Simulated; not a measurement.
# OsTiO3, r2SCAN +U with spin-orbit coupling: a self-consistent calculation at fixed positions

Program: an electronic-structure code (development build), plane waves with its own PAW datasets. The cell is a known structure type with other elements put in, at an estimated volume. It was generated, and needn't be a real material.

## Input

Lengths are in Å, energies in eV and positions fractional. Keys for the starting density, mixing and convergence are left out.

```yaml
crystal:
  lattice:
    - [3.459943, 0.0, 0.0]
    - [0.0, 3.459943, 0.0]
    - [0.0, 0.0, 3.459943]
  atoms:
    - { symbol: Os, position: [0.5, 0.5, 0.5], spin: 2, spin_axis: [-0.06201, 0.34263, 0.93742] }
    - { symbol: Ti, position: [0.0, 0.0, 0.0], spin: 1, spin_axis: [-0.06201, 0.34263, 0.93742] }
    - { symbol: O, position: [0.5, 0.5, 0.0] }
    - { symbol: O, position: [0.0, 0.5, 0.5] }
    - { symbol: O, position: [0.5, 0.0, 0.5] }
kpoints:
  mp_grid: { grid: [5, 5, 5], shift: [0.5, 0.5, 0.5] }
magnetization:
  noncollinear: true
  spin_orbit: true
scf:
  occupations: { method: gaussian, width: 0.0213 }
hamiltonian:
  pseudopotentials: { kind: paw_fr }
  xc: r2scan
  hubbard:
    projectors: all-electron-ortho-atomic
    sites: [{ species: Ti, l: d, u: 3.2, j: 0.52 }]
basis:
  ecutwfc: 500
```

## Result

- Free energy: -15572.2756 eV per cell, -3114.4551 eV per atom (its zero depends on the PAW datasets)
- Energy extrapolated to zero smearing: -15572.2754 eV per cell
- Valence electrons: 46
- k-points at the start of the run: 63
- Spin: spinor wavefunctions
- Total spin moment of the cell: about (-0.1, 0.4, 1.2) μB

Electrons near each atom are the smooth valence density's integral over a sphere (radii in Å: Os 1.40, Ti 1.40, O 0.95). The spheres may overlap, only waves up to 11 Å⁻¹ are summed, and the values aren't ionic charges. The spin moments are the program's own, under a smooth weight round each atom that overlaps its neighbours', so an atom can show some of a neighbour's spin and they needn't add up to the total.

| Atom | Electrons | Spin moment (x, y, z), μB |
|---|---|---|
| Os 1 | 19.01 | 0.02, -0.13, -0.34 |
| Ti 2 | 10.82 | -0.09, 0.51, 1.39 |
| O 3 | 6.31 | 0.01, -0.03, -0.07 |
| O 4 | 6.31 | 0.01, -0.03, -0.07 |
| O 5 | 6.31 | 0.01, -0.03, -0.07 |

Eigenvalues of the Hubbard occupation matrices (spin and orbital together):

- Ti 2 3d: 0.07 0.07 0.08 0.08 0.09 0.09 0.10 0.10 0.98 0.98

Long-wave Fourier components of the smooth valence density, as its integral over the cell times exp(-iG·r), in electrons:

| h k l | d, Å | Re | Im |
|---|---|---|---|
| 0 0 1 | 3.460 | -7.02 | 0.00 |
| 0 1 0 | 3.460 | -7.02 | 0.00 |
| 1 0 0 | 3.460 | -7.02 | 0.00 |
| 0 1 1 | 2.446 | 9.46 | 0.00 |
| 0 1 -1 | 2.446 | 9.46 | 0.00 |
| 1 0 1 | 2.446 | 9.46 | 0.00 |
| 1 0 -1 | 2.446 | 9.46 | 0.00 |
| 1 1 0 | 2.446 | 9.46 | 0.00 |
| 1 -1 0 | 2.446 | 9.46 | 0.00 |
| 1 1 1 | 1.998 | 9.00 | 0.00 |
| 1 1 -1 | 1.998 | 9.00 | 0.00 |
| 1 -1 1 | 1.998 | 9.00 | 0.00 |
| 1 -1 -1 | 1.998 | 9.00 | 0.00 |
| 0 0 2 | 1.730 | 15.4 | 0.00 |

This state isn't known to be the ground state.
